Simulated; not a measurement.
# Ba2O6ScW, r2SCAN +U: a self-consistent calculation at fixed positions

Program: an electronic-structure code (development build), plane waves with its own PAW datasets. The cell is a known structure type with other elements put in, then strained and with its atoms displaced. It was generated, and needn't be a real material.

## Input

Lengths are in Å, energies in eV and positions fractional. Keys for the starting density, mixing and convergence are left out.

```yaml
crystal:
  lattice:
    - [-0.143107, 4.311919, 4.401445]
    - [3.949231, -0.016442, 4.27478]
    - [4.049822, 4.285845, -0.117033]
  atoms:
    - { symbol: Ba, position: [0.260305, 0.247711, 0.229949] }
    - { symbol: Ba, position: [0.758643, 0.72812, 0.753391] }
    - { symbol: O, position: [0.768691, 0.226167, 0.255985] }
    - { symbol: O, position: [0.250529, 0.754267, 0.260513] }
    - { symbol: O, position: [0.238078, 0.77399, 0.751319] }
    - { symbol: O, position: [0.745208, 0.258097, 0.751714] }
    - { symbol: O, position: [0.277066, 0.226358, 0.727971] }
    - { symbol: O, position: [0.711865, 0.774193, 0.261399] }
    - { symbol: Sc, position: [0.961355, 0.996651, 0.020798] }
    - { symbol: W, position: [0.503451, 0.481043, 0.503908], spin: 1.0 }
kpoints:
  mp_grid: { grid: [4, 4, 4], shift: [0.0, 0.0, 0.5] }
magnetization:
  spin_polarized: true
scf:
  occupations: { method: fermi_dirac }
hamiltonian:
  pseudopotentials: { kind: paw }
  xc: r2scan
  hubbard:
    projectors: all-electron-ortho-atomic
    sites: [{ species: W, l: d, u_eff: 2.84 }]
    double_counting: amf
basis:
  ecutwfc: 500
```

## Result

- Free energy: -27891.9526 eV per cell, -2789.1953 eV per atom (its zero depends on the PAW datasets)
- Energy extrapolated to zero smearing: -27891.9514 eV per cell
- Valence electrons: 81
- k-points at the start of the run: 32
- Spin: collinear
- Total spin moment of the cell: about 1.0 μB

Electrons near each atom are the smooth valence density's integral over a sphere (radii in Å: Ba 1.40, O 0.95, Sc 1.40, W 1.40). The spheres may overlap, only waves up to 11 Å⁻¹ are summed, and the values aren't ionic charges. The spin moments are the program's own, from other spheres that don't overlap.

| Atom | Electrons | Spin moment, μB |
|---|---|---|
| Ba 1 | 7.34 | 0.00 |
| Ba 2 | 7.33 | 0.00 |
| O 3 | 5.76 | 0.02 |
| O 4 | 5.64 | 0.03 |
| O 5 | 5.66 | 0.02 |
| O 6 | 5.69 | 0.03 |
| O 7 | 5.62 | 0.08 |
| O 8 | 5.68 | 0.03 |
| Sc 9 | 10.12 | 0.01 |
| W 10 | 12.16 | 0.42 |

Eigenvalues of the Hubbard occupation matrices (spin up; spin down):

- W 10 5d: 0.28 0.29 0.36 0.37 0.98; 0.24 0.29 0.30 0.37 0.37

Long-wave Fourier components of the smooth valence density, as its integral over the cell times exp(-iG·r), in electrons:

| h k l | d, Å | Re | Im |
|---|---|---|---|
| 1 0 0 | 5.024 | -3.70 | 2.08 |
| 0 0 1 | 4.982 | -2.72 | -0.80 |
| 0 1 0 | 4.826 | 0.60 | -1.02 |
| 1 1 1 | 4.799 | -1.36 | 0.45 |
| 1 1 0 | 4.391 | 16.7 | 2.01 |
| 1 0 1 | 4.307 | 16.9 | 1.07 |
| 0 1 1 | 4.066 | 16.6 | -1.57 |
| 2 1 1 | 3.078 | 11.2 | 1.77 |
| 1 0 -1 | 3.073 | 11.5 | 2.03 |
| 0 1 -1 | 3.072 | 11.2 | 2.74 |
| 1 -1 0 | 2.972 | 10.5 | -0.50 |
| 1 1 2 | 2.942 | 10.4 | 3.56 |
| 1 2 1 | 2.901 | 10.5 | 2.12 |
| 2 1 0 | 2.672 | 1.55 | 2.41 |

This state isn't known to be the ground state.
